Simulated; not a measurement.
# DyH2, a composed functional: a self-consistent calculation at fixed positions

Program: an electronic-structure code (development build), plane waves with its own PAW datasets. The cell is a slab in vacuum. It was generated, and needn't be a real material.

## Input

Lengths are in Å, energies in eV and positions fractional. Keys for the starting density, mixing and convergence are left out.

```yaml
crystal:
  lattice:
    - [3.597261, 0.0, 0.0]
    - [1.753708, 3.109027, 0.0]
    - [0.0, 0.0, 18.27606828]
  atoms:
    - { symbol: Dy, position: [0.144806, 0.218398, 0.49362943] }
    - { symbol: H, position: [0.478755, 0.537045, 0.53491091] }
    - { symbol: H, position: [0.806492, 0.86255, 0.46508909] }
kpoints:
  mp_grid: { grid: [6, 6, 1], shift: [0.5, 0.0, 0.0] }
magnetization:
  spin_polarized: false
scf:
  occupations: { method: fermi_dirac }
  lower_state_search: "off"
hamiltonian:
  pseudopotentials: { kind: paw }
  xc: { exchange: { b88: 0.65, slater: 0.35 }, correlation: pbe }
efield:
  axis: 3
  dipole_correction: true
basis:
  ecutwfc: 420
```

## Result

- Free energy: -10551.7894 eV per cell, -3517.2631 eV per atom (its zero depends on the PAW datasets)
- Energy extrapolated to zero smearing: -10551.3909 eV per cell
- Valence electrons: 22
- k-points at the start of the run: 18
- Spin: not polarised

Electrons near each atom are the smooth valence density's integral over a sphere (radii in Å: Dy 1.40, H 0.66). The spheres may overlap, only waves up to 11 Å⁻¹ are summed, and the values aren't ionic charges.

| Atom | Electrons |
|---|---|
| Dy 1 | 17.97 |
| H 2 | 0.67 |
| H 3 | 0.70 |

Long-wave Fourier components of the smooth valence density, as the integral over the cell of the density times exp(-iG·r), in electrons:

| h k l | d, Å | Re | Im |
|---|---|---|---|
| 0 0 1 | 18.276 | -21.6 | -0.78 |
| 0 0 2 | 9.138 | 20.5 | 1.49 |
| 0 0 3 | 6.092 | -18.9 | -2.09 |
| 0 0 4 | 4.569 | 17.1 | 2.56 |
| 0 0 5 | 3.655 | -15.1 | -2.90 |
| 1 0 0 | 3.133 | 7.43 | -9.57 |
| 0 1 0 | 3.109 | 2.29 | -11.8 |
| 1 1 0 | 3.094 | -7.98 | -9.10 |
| 1 0 1 | 3.088 | -7.58 | 8.93 |
| 1 0 -1 | 3.088 | -7.18 | 10.1 |
| 0 1 1 | 3.065 | -2.67 | 11.3 |
| 0 1 -1 | 3.065 | -1.87 | 12.2 |
| 1 1 1 | 3.051 | 7.72 | 9.66 |
| 1 1 -1 | 3.051 | 8.13 | 8.43 |

This state isn't known to be the ground state. Spin polarisation was switched off, and a magnetic state may lie much lower.
